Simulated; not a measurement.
# SnLiPd2, a composed functional: a self-consistent calculation at fixed positions

Program: an electronic-structure code (development build), plane waves with its own PAW datasets. The cell is strained, with displaced atoms. It was generated, and needn't be a real material.

## Input

Lengths are in Å, energies in eV and positions fractional. Keys for the starting density, mixing and convergence are left out.

```yaml
crystal:
  lattice:
    - [0.10643, 3.251645, 3.031679]
    - [3.280697, 0.15375, 2.984359]
    - [3.315355, 3.238983, 0.119092]
  atoms:
    - { symbol: Sn, position: [0.001978, 0.978746, 0.976194] }
    - { symbol: Li, position: [0.53682, 0.480716, 0.491058] }
    - { symbol: Pd, position: [0.240336, 0.246804, 0.313572] }
    - { symbol: Pd, position: [0.800573, 0.764246, 0.706879] }
kpoints:
  mp_grid: { grid: [3, 3, 3], shift: [0, 0, 0] }
magnetization:
  spin_polarized: false
scf:
  occupations: { method: fermi_dirac }
hamiltonian:
  pseudopotentials: { kind: paw }
  xc: { exchange: pbe, correlation: pbe, exx: { coeff: 0.232 } }
basis:
  ecutwfc: 420
```

## Result

The hybrid ran on the mesh above. Its free energy and density were then corrected to a 5×5×5 mesh, by adding the change that a PBE run showed between the two meshes.

- Free energy: -20183.5022 eV per cell, -5045.8756 eV per atom (its zero depends on the PAW datasets)
- Valence electrons: 53
- k-points at the start of the run: 14
- Spin: not polarised

Electrons near each atom are the smooth valence density's integral over a sphere (radii in Å: Sn 1.40, Li 1.40, Pd 1.40). The spheres may overlap, only waves up to 11 Å⁻¹ are summed, and the values aren't ionic charges.

| Atom | Electrons |
|---|---|
| Sn 1 | 12.58 |
| Li 2 | 3.10 |
| Pd 3 | 17.59 |
| Pd 4 | 17.47 |

Long-wave Fourier components of the smooth valence density, as its integral over the cell times exp(-iG·r), in electrons:

| h k l | d, Å | Re | Im |
|---|---|---|---|
| 1 1 1 | 3.740 | 9.52 | 2.11 |
| 1 0 0 | 3.582 | 12.3 | -0.27 |
| 0 0 1 | 3.546 | -1.60 | 1.81 |
| 0 1 0 | 3.503 | 8.48 | 0.93 |
| 0 1 1 | 3.242 | -13.4 | 5.18 |
| 1 0 1 | 3.163 | -13.3 | 5.48 |
| 1 1 0 | 2.945 | -12.2 | 4.40 |
| 1 1 2 | 2.314 | 23.0 | -2.19 |
| 1 -1 0 | 2.217 | 24.2 | -2.98 |
| 2 1 1 | 2.215 | 23.2 | -4.84 |
| 1 2 1 | 2.203 | 23.4 | -1.97 |
| 1 0 -1 | 2.157 | 21.4 | -2.26 |
| 0 1 -1 | 2.100 | 21.8 | 0.46 |
| 1 2 2 | 1.979 | -2.15 | 4.26 |

This state isn't known to be the ground state.
